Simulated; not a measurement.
# Sr2Cl2B2F8, a composed functional: a self-consistent calculation at fixed positions

Program: an electronic-structure code (development build), plane waves with its own PAW datasets. The cell is a known structure type with other elements put in, then strained and with its atoms displaced. It was generated, and needn't be a real material.

## Input

Lengths are in Å, energies in eV and positions fractional. Keys for the starting density, mixing and convergence are left out.

```yaml
crystal:
  lattice:
    - [5.152169, 0.001138, 0.01069]
    - [0.002035, 9.206014, 0.043198]
    - [0.00968, 0.021869, 4.65141]
  atoms:
    - { symbol: Sr, position: [0.00087, 0.694828, 6.9e-05] }
    - { symbol: Sr, position: [0.484589, 0.291062, 0.496054] }
    - { symbol: Cl, position: [0.501597, 0.529169, 0.98431] }
    - { symbol: Cl, position: [0.984366, 0.487139, 0.489111] }
    - { symbol: B, position: [0.491022, 0.86885, 0.406732] }
    - { symbol: B, position: [0.981356, 0.133175, 0.901288] }
    - { symbol: F, position: [0.491977, 0.845152, 0.098844] }
    - { symbol: F, position: [0.98731, 0.148511, 0.579889] }
    - { symbol: F, position: [0.297055, 0.810285, 0.48544] }
    - { symbol: F, position: [0.191646, 0.200734, 0.959725] }
    - { symbol: F, position: [0.726307, 0.799498, 0.47508] }
    - { symbol: F, position: [0.783508, 0.191424, 0.959806] }
    - { symbol: F, position: [0.518247, 0.003723, 0.474119] }
    - { symbol: F, position: [0.000508, 0.991403, 0.004132] }
kpoints:
  mp_grid: { grid: [4, 2, 4], shift: [0.5, 0.0, 0.0] }
magnetization:
  spin_polarized: false
scf:
  occupations: { method: fermi_dirac }
  lower_state_search: "off"
hamiltonian:
  pseudopotentials: { kind: paw }
  xc: { exchange: r2scan, correlation: pbesol }
basis:
  ecutwfc: 500
```

## Result

- Free energy: -16122.2924 eV per cell, -1151.5923 eV per atom (its zero depends on the PAW datasets)
- Energy extrapolated to zero smearing: -16122.2924 eV per cell
- Valence electrons: 96
- k-points at the start of the run: 16
- Spin: not polarised

Electrons near each atom are the smooth valence density's integral over a sphere (radii in Å: Sr 1.40, Cl 1.28, B 1.15, F 0.96). The spheres may overlap, only waves up to 11 Å⁻¹ are summed, and the values aren't ionic charges.

| Atom | Electrons |
|---|---|
| Sr 1 | 7.89 |
| Sr 2 | 7.86 |
| Cl 3 | 6.28 |
| Cl 4 | 6.29 |
| B 5 | 7.82 |
| B 6 | 7.84 |
| F 7 | 6.88 |
| F 8 | 6.85 |
| F 9 | 7.06 |
| F 10 | 6.99 |
| F 11 | 6.90 |
| F 12 | 7.07 |
| F 13 | 6.97 |
| F 14 | 6.89 |

Long-wave Fourier components of the smooth valence density, as its integral over the cell times exp(-iG·r), in electrons:

| h k l | d, Å | Re | Im |
|---|---|---|---|
| 0 1 0 | 9.206 | 16.1 | 0.84 |
| 1 0 0 | 5.152 | 0.92 | 1.46 |
| 0 0 1 | 4.651 | -0.69 | -0.20 |
| 0 2 0 | 4.603 | -11.9 | -1.66 |
| 1 1 0 | 4.497 | -0.07 | -6.89 |
| 1 -1 0 | 4.495 | -0.27 | 8.13 |
| 0 1 1 | 4.167 | 9.96 | -3.64 |
| 0 1 -1 | 4.136 | -11.9 | -1.69 |
| 1 0 1 | 3.460 | 11.7 | 8.08 |
| 1 0 -1 | 3.445 | 11.8 | -10.0 |
| 1 2 0 | 3.433 | 2.75 | -19.2 |
| 1 -2 0 | 3.432 | -1.84 | 21.4 |
| 0 2 1 | 3.287 | 10.3 | -15.5 |
| 0 2 -1 | 3.256 | -9.80 | -12.2 |

This state isn't known to be the ground state.
